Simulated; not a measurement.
# CePt2, PBE: a self-consistent calculation at fixed positions

Program: an electronic-structure code (development build), plane waves with its own PAW datasets. The cell is a known structure type with other elements put in, at an estimated volume. It was generated, and needn't be a real material.

## Input

Lengths are in Å, energies in eV and positions fractional. Keys for the starting density, mixing and convergence are left out.

```yaml
crystal:
  lattice:
    - [0.0, 0.0, 4.270473]
    - [3.130845, 0.0, 0.0]
    - [1.565423, 4.696268, -2.135236]
  atoms:
    - { symbol: Ce, position: [0.0, 0.0, 0.0] }
    - { symbol: Pt, position: [0.34, 0.66, 0.68] }
    - { symbol: Pt, position: [0.66, 0.34, 0.32] }
kpoints:
  mp_grid: { grid: [5, 6, 4], shift: [0.0, 0.0, 0.0] }
magnetization:
  spin_polarized: false
scf:
  occupations: { method: fermi_dirac }
  lower_state_search: "off"
hamiltonian:
  pseudopotentials: { kind: paw }
  xc: pbe
basis:
  ecutwfc: 420
```

## Result

- Free energy: -31623.8989 eV per cell, -10541.2996 eV per atom (its zero depends on the PAW datasets)
- Energy extrapolated to zero smearing: -31623.8178 eV per cell
- Valence electrons: 48
- k-points at the start of the run: 62
- Spin: not polarised

Electrons near each atom are the smooth valence density's integral over a sphere (radii in Å: Ce 1.40, Pt 1.40). The spheres may overlap, only waves up to 11 Å⁻¹ are summed, and the values aren't ionic charges.

| Atom | Electrons |
|---|---|
| Ce 1 | 9.43 |
| Pt 2 | 16.84 |
| Pt 3 | 16.84 |

Long-wave Fourier components of the smooth valence density, as its integral over the cell times exp(-iG·r), in electrons:

| h k l | d, Å | Re | Im |
|---|---|---|---|
| 0 0 1 | 4.696 | -4.50 | 0.00 |
| 1 0 0 | 3.888 | -7.67 | 0.00 |
| 1 0 -1 | 3.888 | -7.67 | 0.00 |
| 0 1 0 | 2.970 | -7.07 | 0.00 |
| 0 1 1 | 2.970 | -7.07 | 0.00 |
| 1 0 1 | 2.525 | 21.0 | 0.00 |
| 1 0 -2 | 2.525 | 21.0 | 0.00 |
| 1 1 0 | 2.525 | 21.2 | 0.00 |
| 1 -1 -1 | 2.525 | 21.2 | 0.00 |
| 0 0 2 | 2.348 | -7.90 | 0.00 |
| 1 1 1 | 2.224 | -4.16 | 0.00 |
| 1 1 -1 | 2.224 | -4.16 | 0.00 |
| 1 -1 0 | 2.224 | -4.16 | 0.00 |
| 1 -1 -2 | 2.224 | -4.16 | 0.00 |

This state isn't known to be the ground state.
